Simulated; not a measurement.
# Ag3Ge4Ca2, r2SCAN: a self-consistent calculation at fixed positions

Program: an electronic-structure code (development build), plane waves with its own PAW datasets. The cell is a crystal's, with a point defect. It was generated, and needn't be a real material.

## Input

Lengths are in Å, energies in eV and positions fractional. Keys for the starting density, mixing and convergence are left out.

```yaml
crystal:
  lattice:
    - [0.026786, 8.825491, 0.031246]
    - [4.434067, 0.013393, -0.018665]
    - [2.247288, 2.193351, -5.588808]
  atoms:
    - { symbol: Ag, position: [0.374637, 0.245716, 0.50221] }
    - { symbol: Ag, position: [0.123325, 0.751211, 0.500364] }
    - { symbol: Ag, position: [0.620624, 0.76262, 0.495326] }
    - { symbol: Ge, position: [0.195226, 0.385049, 0.233118] }
    - { symbol: Ge, position: [0.686404, 0.396088, 0.216653] }
    - { symbol: Ge, position: [0.303, 0.611182, 0.781413] }
    - { symbol: Ge, position: [0.81245, 0.632409, 0.774242] }
    - { symbol: Ca, position: [0.000264, 0.999418, 0.010103] }
    - { symbol: Ca, position: [0.49967, 0.984064, 0.00308] }
kpoints:
  mp_grid: { grid: [3, 5, 3], shift: [0.5, 0.0, 0.5] }
magnetization:
  spin_polarized: false
scf:
  occupations: { method: gaussian, width: 0.2814 }
  lower_state_search: "off"
hamiltonian:
  pseudopotentials: { kind: paw }
  xc: r2scan
basis:
  ecutwfc: 500
```

## Result

- Free energy: -43668.7892 eV per cell, -4852.0877 eV per atom (its zero depends on the PAW datasets)
- Energy extrapolated to zero smearing: -43668.7256 eV per cell
- Valence electrons: 133
- k-points at the start of the run: 23
- Spin: not polarised

Electrons near each atom are the smooth valence density's integral over a sphere (radii in Å: Ag 1.40, Ge 1.40, Ca 1.40). The spheres may overlap, only waves up to 11 Å⁻¹ are summed, and the values aren't ionic charges.

| Atom | Electrons |
|---|---|
| Ag 1 | 18.10 |
| Ag 2 | 18.08 |
| Ag 3 | 18.03 |
| Ge 4 | 12.90 |
| Ge 5 | 12.89 |
| Ge 6 | 12.94 |
| Ge 7 | 12.79 |
| Ca 8 | 8.28 |
| Ca 9 | 8.31 |

Long-wave Fourier components of the smooth valence density, as its integral over the cell times exp(-iG·r), in electrons:

| h k l | d, Å | Re | Im |
|---|---|---|---|
| 1 0 0 | 8.228 | -12.8 | -13.4 |
| 1 0 1 | 5.673 | 11.6 | 13.8 |
| 0 0 1 | 5.587 | -25.9 | -0.94 |
| 0 1 1 | 4.133 | -22.4 | -13.3 |
| 2 0 0 | 4.114 | -18.5 | -15.4 |
| 0 1 0 | 4.109 | -18.2 | 17.0 |
| 2 0 1 | 4.094 | -23.1 | 14.3 |
| 1 0 -1 | 3.999 | 9.80 | 10.2 |
| 1 1 1 | 3.913 | 10.2 | -12.2 |
| 1 -1 0 | 3.885 | 11.2 | -9.25 |
| 1 -1 -1 | 3.507 | -8.85 | 10.2 |
| 1 1 0 | 3.498 | -11.5 | 11.1 |
| 2 1 1 | 3.137 | 11.6 | -1.81 |
| 2 -1 0 | 3.118 | 11.8 | -0.53 |

This state isn't known to be the ground state.
